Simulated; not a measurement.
# Sr2Cl4O8, r2SCAN: a self-consistent calculation at fixed positions

Program: an electronic-structure code (development build), plane waves with its own PAW datasets. The cell is a slab in vacuum. It was generated, and needn't be a real material.

## Input

Lengths are in Å, energies in eV and positions fractional. Keys for the starting density, mixing and convergence are left out.

```yaml
crystal:
  lattice:
    - [5.764555, 0.0, 0.0]
    - [-0.026617, 5.912332, 0.0]
    - [0.0, 0.0, 21.87524462]
  atoms:
    - { symbol: Sr, position: [0.758478, 0.703961, 0.6097474] }
    - { symbol: Sr, position: [0.242025, 0.223112, 0.61143292] }
    - { symbol: Cl, position: [0.755033, 0.710593, 0.4292865] }
    - { symbol: Cl, position: [0.759431, 0.224236, 0.51189755] }
    - { symbol: Cl, position: [0.243516, 0.712508, 0.51358969] }
    - { symbol: Cl, position: [0.254295, 0.210186, 0.42682808] }
    - { symbol: O, position: [0.872428, 0.55452, 0.39083356] }
    - { symbol: O, position: [0.881337, 0.359893, 0.54668235] }
    - { symbol: O, position: [0.606847, 0.058125, 0.55551882] }
    - { symbol: O, position: [0.591972, 0.865352, 0.38856708] }
    - { symbol: O, position: [0.104519, 0.850329, 0.55632702] }
    - { symbol: O, position: [0.100079, 0.044401, 0.39679465] }
    - { symbol: O, position: [0.385448, 0.364849, 0.39175722] }
    - { symbol: O, position: [0.407399, 0.555885, 0.55090865] }
kpoints:
  mp_grid: { grid: [3, 3, 1], shift: [0.0, 0.5, 0.0] }
magnetization:
  spin_polarized: false
scf:
  occupations: { method: fermi_dirac }
  lower_state_search: "off"
hamiltonian:
  pseudopotentials: { kind: paw }
  xc: r2scan
efield:
  axis: 3
  dipole_correction: true
basis:
  ecutwfc: 500
```

## Result

- Free energy: -15973.1914 eV per cell, -1140.9422 eV per atom (its zero depends on the PAW datasets)
- Energy extrapolated to zero smearing: -15973.0317 eV per cell
- Valence electrons: 96
- k-points at the start of the run: 5
- Spin: not polarised

Electrons near each atom are the smooth valence density's integral over a sphere (radii in Å: Sr 1.40, Cl 1.28, O 0.95). The spheres may overlap, only waves up to 11 Å⁻¹ are summed, and the values aren't ionic charges.

| Atom | Electrons |
|---|---|
| Sr 1 | 7.99 |
| Sr 2 | 7.95 |
| Cl 3 | 7.91 |
| Cl 4 | 8.47 |
| Cl 5 | 7.75 |
| Cl 6 | 8.39 |
| O 7 | 5.93 |
| O 8 | 6.31 |
| O 9 | 5.77 |
| O 10 | 5.65 |
| O 11 | 5.98 |
| O 12 | 5.82 |
| O 13 | 5.94 |
| O 14 | 5.85 |

Long-wave Fourier components of the smooth valence density, as its integral over the cell times exp(-iG·r), in electrons:

| h k l | d, Å | Re | Im |
|---|---|---|---|
| 0 0 1 | 21.875 | -82.2 | 0.15 |
| 0 0 2 | 10.938 | 47.7 | -0.97 |
| 0 0 3 | 7.292 | -8.46 | 4.10 |
| 0 1 0 | 5.912 | -1.41 | 0.23 |
| 1 0 0 | 5.764 | 0.28 | 0.99 |
| 0 1 1 | 5.707 | 1.42 | -0.52 |
| 0 1 -1 | 5.707 | 1.03 | 0.28 |
| 1 0 1 | 5.574 | -0.23 | -0.14 |
| 1 0 -1 | 5.574 | -0.49 | -1.67 |
| 0 0 4 | 5.469 | -20.3 | -10.4 |
| 0 1 2 | 5.201 | -0.90 | 0.45 |
| 0 1 -2 | 5.201 | -0.81 | -0.82 |
| 1 0 2 | 5.100 | 0.58 | -0.15 |
| 1 0 -2 | 5.100 | 0.51 | 1.61 |

This state isn't known to be the ground state.
